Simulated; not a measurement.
# B4P2Fe10, PBE: a self-consistent calculation at fixed positions

Program: an electronic-structure code (development build), plane waves with its own PAW datasets. The cell is disordered. It was generated, and needn't be a real material.

## Input

Lengths are in Å, energies in eV and positions fractional. Keys for the starting density, mixing and convergence are left out.

```yaml
crystal:
  lattice:
    - [4.607283, 1.002946, 0.792042]
    - [-0.677359, 6.095929, -0.257242]
    - [0.172381, 0.987346, 5.848967]
  atoms:
    - { symbol: B, position: [0.880694, 0.587865, 0.59428] }
    - { symbol: B, position: [0.923683, 0.293587, 0.71747] }
    - { symbol: B, position: [0.350631, 0.153216, 0.357431] }
    - { symbol: B, position: [0.868012, 0.538886, 0.304457] }
    - { symbol: P, position: [0.45077, 0.751995, 0.811275] }
    - { symbol: P, position: [0.986198, 0.552798, 0.893319] }
    - { symbol: Fe, position: [0.344129, 0.113309, 0.801699] }
    - { symbol: Fe, position: [0.963366, 0.859057, 0.33794] }
    - { symbol: Fe, position: [0.717198, 0.194555, 0.476453] }
    - { symbol: Fe, position: [0.689473, 0.812048, 0.070421] }
    - { symbol: Fe, position: [0.07443, 0.263512, 0.137393] }
    - { symbol: Fe, position: [0.632487, 0.222395, 0.037313] }
    - { symbol: Fe, position: [0.301364, 0.442697, 0.552776] }
    - { symbol: Fe, position: [0.302101, 0.581613, 0.162381] }
    - { symbol: Fe, position: [0.40939, 0.8168, 0.449817] }
    - { symbol: Fe, position: [0.96787, 0.945072, 0.711702] }
kpoints:
  mp_grid: { grid: [4, 3, 3], shift: [0.5, 0.0, 0.5] }
magnetization:
  spin_polarized: false
scf:
  occupations: { method: fermi_dirac }
  lower_state_search: "off"
hamiltonian:
  pseudopotentials: { kind: paw }
  xc: pbe
basis:
  ecutwfc: 420
```

## Result

- Free energy: -46932.6177 eV per cell, -2933.2886 eV per atom (its zero depends on the PAW datasets)
- Energy extrapolated to zero smearing: -46932.1909 eV per cell
- Valence electrons: 182
- k-points at the start of the run: 18
- Spin: not polarised

Electrons near each atom are the smooth valence density's integral over a sphere (radii in Å: B 1.15, P 1.39, Fe 1.40). The spheres may overlap, only waves up to 11 Å⁻¹ are summed, and the values aren't ionic charges.

| Atom | Electrons |
|---|---|
| B 1 | 3.17 |
| B 2 | 3.11 |
| B 3 | 2.89 |
| B 4 | 2.99 |
| P 5 | 5.23 |
| P 6 | 5.44 |
| Fe 7 | 16.18 |
| Fe 8 | 16.24 |
| Fe 9 | 16.29 |
| Fe 10 | 16.47 |
| Fe 11 | 16.45 |
| Fe 12 | 16.02 |
| Fe 13 | 16.32 |
| Fe 14 | 16.37 |
| Fe 15 | 16.32 |
| Fe 16 | 16.18 |

Long-wave Fourier components of the smooth valence density, as its integral over the cell times exp(-iG·r), in electrons:

| h k l | d, Å | Re | Im |
|---|---|---|---|
| 0 1 0 | 6.079 | 18.1 | -4.50 |
| 0 0 1 | 5.750 | -4.48 | -14.0 |
| 1 0 0 | 4.646 | -2.28 | -7.23 |
| 0 1 1 | 4.409 | 8.22 | 5.49 |
| 1 0 1 | 4.072 | 2.91 | 6.72 |
| 0 1 -1 | 3.979 | -13.6 | -22.3 |
| 1 1 0 | 3.823 | 7.84 | 24.7 |
| 1 1 1 | 3.614 | -19.6 | -13.5 |
| 1 -1 0 | 3.573 | 4.74 | 20.3 |
| 1 0 -1 | 3.282 | -7.72 | 11.2 |
| 1 -1 1 | 3.191 | 27.6 | 7.39 |
| 0 2 0 | 3.039 | -24.3 | 8.81 |
| 1 -1 -1 | 2.899 | -16.4 | -5.97 |
| 1 1 -1 | 2.877 | -23.3 | -1.21 |

This state isn't known to be the ground state.
